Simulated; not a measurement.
# Os2AlGd2, PBE: a self-consistent calculation at fixed positions

Program: an electronic-structure code (development build), plane waves with its own PAW datasets. The cell is a known structure type with other elements put in, then strained and with its atoms displaced. It was generated, and needn't be a real material.

## Input

Lengths are in Å, energies in eV and positions fractional. Keys for the starting density, mixing and convergence are left out.

```yaml
crystal:
  lattice:
    - [-2.125485, 2.916878, 4.543375]
    - [4.241406, 0.026217, -0.0215]
    - [2.160665, 2.927705, -4.533451]
  atoms:
    - { symbol: Os, position: [0.746236, 0.510436, 0.728761] }
    - { symbol: Os, position: [0.266594, 0.550826, 0.253485] }
    - { symbol: Al, position: [0.018934, 0.992085, 0.998698] }
    - { symbol: Gd, position: [0.297924, 0.769604, 0.669246] }
    - { symbol: Gd, position: [0.7216, 0.224277, 0.289297] }
kpoints:
  mp_grid: { grid: [4, 5, 4], shift: [0.0, 0.5, 0.0] }
magnetization:
  spin_polarized: false
scf:
  occupations: { method: fermi_dirac }
  lower_state_search: "off"
hamiltonian:
  pseudopotentials: { kind: paw }
  xc: pbe
basis:
  ecutwfc: 420
```

## Result

- Free energy: -41957.8912 eV per cell, -8391.5782 eV per atom (its zero depends on the PAW datasets)
- Energy extrapolated to zero smearing: -41957.0783 eV per cell
- Valence electrons: 71
- k-points at the start of the run: 42
- Spin: not polarised

Electrons near each atom are the smooth valence density's integral over a sphere (radii in Å: Os 1.40, Al 1.40, Gd 1.40). The spheres may overlap, only waves up to 11 Å⁻¹ are summed, and the values aren't ionic charges.

| Atom | Electrons |
|---|---|
| Os 1 | 14.72 |
| Os 2 | 14.82 |
| Al 3 | 2.37 |
| Gd 4 | 15.89 |
| Gd 5 | 15.85 |

Long-wave Fourier components of the smooth valence density, as its integral over the cell times exp(-iG·r), in electrons:

| h k l | d, Å | Re | Im |
|---|---|---|---|
| 1 0 0 | 4.918 | -6.75 | 0.27 |
| 0 0 1 | 4.902 | -10.8 | -1.47 |
| 1 0 -1 | 4.527 | 4.19 | 1.73 |
| 1 -1 -1 | 3.856 | -9.85 | -4.86 |
| 0 1 0 | 3.826 | -17.2 | 4.45 |
| 0 1 1 | 3.453 | -17.5 | -3.92 |
| 1 -1 0 | 3.413 | -23.7 | 1.51 |
| 1 0 1 | 2.922 | 3.29 | 1.07 |
| 1 -1 -2 | 2.753 | 16.0 | -4.20 |
| 2 -1 -1 | 2.739 | 13.1 | -4.11 |
| 1 1 0 | 2.737 | 21.3 | -1.48 |
| 0 1 -1 | 2.712 | 16.1 | -1.64 |
| 2 0 -1 | 2.686 | 13.4 | -3.57 |
| 1 0 -2 | 2.678 | 13.9 | -4.82 |

This state isn't known to be the ground state.
